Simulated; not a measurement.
# S8Pd4, r2SCAN: a self-consistent calculation at fixed positions

Program: an electronic-structure code (development build), plane waves with its own PAW datasets. The cell is strained, with displaced atoms. It was generated, and needn't be a real material.

## Input

Lengths are in Å, energies in eV and positions fractional. Keys for the starting density, mixing and convergence are left out.

```yaml
crystal:
  lattice:
    - [5.387889, -0.115506, -0.010683]
    - [-0.117219, 5.367035, -0.033794]
    - [-0.014735, -0.045931, 7.234886]
  atoms:
    - { symbol: S, position: [0.109424, 0.101129, 0.423833] }
    - { symbol: S, position: [0.382274, 0.864962, 0.934142] }
    - { symbol: S, position: [0.611069, 0.391299, 0.572232] }
    - { symbol: S, position: [0.905179, 0.619486, 0.066137] }
    - { symbol: S, position: [0.893038, 0.873423, 0.59632] }
    - { symbol: S, position: [0.60772, 0.11818, 0.075187] }
    - { symbol: S, position: [0.36098, 0.604356, 0.42317] }
    - { symbol: S, position: [0.110047, 0.384284, 0.923667] }
    - { symbol: Pd, position: [0.993609, 0.994047, 0.005031] }
    - { symbol: Pd, position: [0.510814, 0.997216, 0.504848] }
    - { symbol: Pd, position: [0.523104, 0.493062, 0.995158] }
    - { symbol: Pd, position: [0.996048, 0.495713, 0.493086] }
kpoints:
  mp_grid: { grid: [4, 4, 3], shift: [0.0, 0.0, 0.5] }
magnetization:
  spin_polarized: false
scf:
  occupations: { method: fermi_dirac }
  lower_state_search: "off"
hamiltonian:
  pseudopotentials: { kind: paw }
  xc: r2scan
basis:
  ecutwfc: 500
```

## Result

- Free energy: -35191.5672 eV per cell, -2932.6306 eV per atom (its zero depends on the PAW datasets)
- Energy extrapolated to zero smearing: -35191.5552 eV per cell
- Valence electrons: 120
- k-points at the start of the run: 26
- Spin: not polarised

Electrons near each atom are the smooth valence density's integral over a sphere (radii in Å: S 1.32, Pd 1.40). The spheres may overlap, only waves up to 11 Å⁻¹ are summed, and the values aren't ionic charges.

| Atom | Electrons |
|---|---|
| S 1 | 5.59 |
| S 2 | 5.72 |
| S 3 | 5.72 |
| S 4 | 5.98 |
| S 5 | 5.63 |
| S 6 | 5.77 |
| S 7 | 5.78 |
| S 8 | 5.74 |
| Pd 9 | 17.91 |
| Pd 10 | 17.71 |
| Pd 11 | 17.89 |
| Pd 12 | 17.98 |

Long-wave Fourier components of the smooth valence density, as its integral over the cell times exp(-iG·r), in electrons:

| h k l | d, Å | Re | Im |
|---|---|---|---|
| 0 0 1 | 7.234 | 0.58 | 0.21 |
| 1 0 0 | 5.384 | 1.16 | 3.12 |
| 0 1 0 | 5.363 | -0.65 | 0.63 |
| 0 1 -1 | 4.335 | 0.69 | 0.47 |
| 1 0 -1 | 4.328 | 0.99 | 2.94 |
| 1 0 1 | 4.310 | -0.71 | 0.06 |
| 0 1 1 | 4.282 | -0.40 | 0.32 |
| 1 -1 0 | 3.885 | -0.75 | -1.70 |
| 1 1 0 | 3.720 | 0.65 | 0.82 |
| 0 0 2 | 3.617 | 67.5 | 0.02 |
| 1 -1 1 | 3.431 | 38.4 | -2.08 |
| 1 -1 -1 | 3.414 | 38.1 | -3.81 |
| 1 1 -1 | 3.324 | 38.0 | -0.43 |
| 1 1 1 | 3.292 | 38.1 | -0.52 |

This state isn't known to be the ground state.
